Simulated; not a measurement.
# C6Dy2Al6, r2SCAN: a self-consistent calculation at fixed positions

Program: an electronic-structure code (development build), plane waves with its own PAW datasets. The cell is a known structure type with other elements put in, then strained and with its atoms displaced. It was generated, and needn't be a real material.

## Input

Lengths are in Å, energies in eV and positions fractional. Keys for the starting density, mixing and convergence are left out.

```yaml
crystal:
  lattice:
    - [3.42396, 0.025728, 0.049526]
    - [-1.689698, 2.949017, -0.039763]
    - [0.247646, -0.086608, 17.495585]
  atoms:
    - { symbol: C, position: [0.349099, 0.6698, 0.257484] }
    - { symbol: C, position: [0.671411, 0.344183, 0.746687] }
    - { symbol: C, position: [0.336313, 0.660732, 0.580326] }
    - { symbol: C, position: [0.614526, 0.302612, 0.097875] }
    - { symbol: C, position: [0.306293, 0.648003, 0.916049] }
    - { symbol: C, position: [0.667782, 0.305174, 0.405713] }
    - { symbol: Dy, position: [0.96232, 0.95181, 0.993094] }
    - { symbol: Dy, position: [0.035832, 0.996664, 0.499229] }
    - { symbol: Al, position: [0.32301, 0.690873, 0.132997] }
    - { symbol: Al, position: [0.631609, 0.340897, 0.628113] }
    - { symbol: Al, position: [0.328798, 0.636575, 0.371923] }
    - { symbol: Al, position: [0.665639, 0.284472, 0.85265] }
    - { symbol: Al, position: [0.324545, 0.638774, 0.740228] }
    - { symbol: Al, position: [0.66392, 0.362787, 0.244523] }
kpoints:
  mp_grid: { grid: [6, 6, 1], shift: [0.0, 0.0, 0.0] }
magnetization:
  spin_polarized: false
scf:
  occupations: { method: fermi_dirac }
  lower_state_search: standard
hamiltonian:
  pseudopotentials: { kind: paw }
  xc: r2scan
basis:
  ecutwfc: 500
```

## Result

- Free energy: -25982.5738 eV per cell, -1855.8981 eV per atom (its zero depends on the PAW datasets)
- Energy extrapolated to zero smearing: -25982.3396 eV per cell
- Valence electrons: 82
- k-points at the start of the run: 20
- Spin: not polarised

Electrons near each atom are the smooth valence density's integral over a sphere (radii in Å: C 1.06, Dy 1.40, Al 1.40). The spheres may overlap, only waves up to 11 Å⁻¹ are summed, and the values aren't ionic charges.

| Atom | Electrons |
|---|---|
| C 1 | 4.08 |
| C 2 | 4.18 |
| C 3 | 3.85 |
| C 4 | 3.84 |
| C 5 | 3.78 |
| C 6 | 3.86 |
| Dy 7 | 18.03 |
| Dy 8 | 18.12 |
| Al 9 | 2.72 |
| Al 10 | 2.66 |
| Al 11 | 2.83 |
| Al 12 | 2.61 |
| Al 13 | 2.84 |
| Al 14 | 2.81 |

Long-wave Fourier components of the smooth valence density, as the integral over the cell of the density times exp(-iG·r), in electrons:

| h k l | d, Å | Re | Im |
|---|---|---|---|
| 0 0 1 | 17.489 | -0.79 | 0.28 |
| 0 0 2 | 8.745 | 30.3 | 1.49 |
| 0 0 3 | 5.830 | -0.24 | 1.78 |
| 0 0 4 | 4.372 | 27.0 | 2.79 |
| 0 0 5 | 3.498 | -1.13 | 4.85 |
| 1 0 0 | 2.983 | 15.0 | -0.41 |
| 0 1 0 | 2.962 | 16.0 | 3.41 |
| 1 0 1 | 2.950 | -0.47 | 6.60 |
| 1 -1 0 | 2.944 | 16.1 | -3.75 |
| 1 0 -1 | 2.931 | 0.50 | 3.81 |
| 0 1 -1 | 2.925 | -0.30 | 3.42 |
| 1 -1 1 | 2.917 | 0.97 | 2.26 |
| 0 1 1 | 2.915 | -0.35 | 3.16 |
| 0 0 6 | 2.915 | 9.79 | 3.80 |

This state isn't known to be the ground state. Spin polarisation was switched off, and a magnetic state may lie much lower.
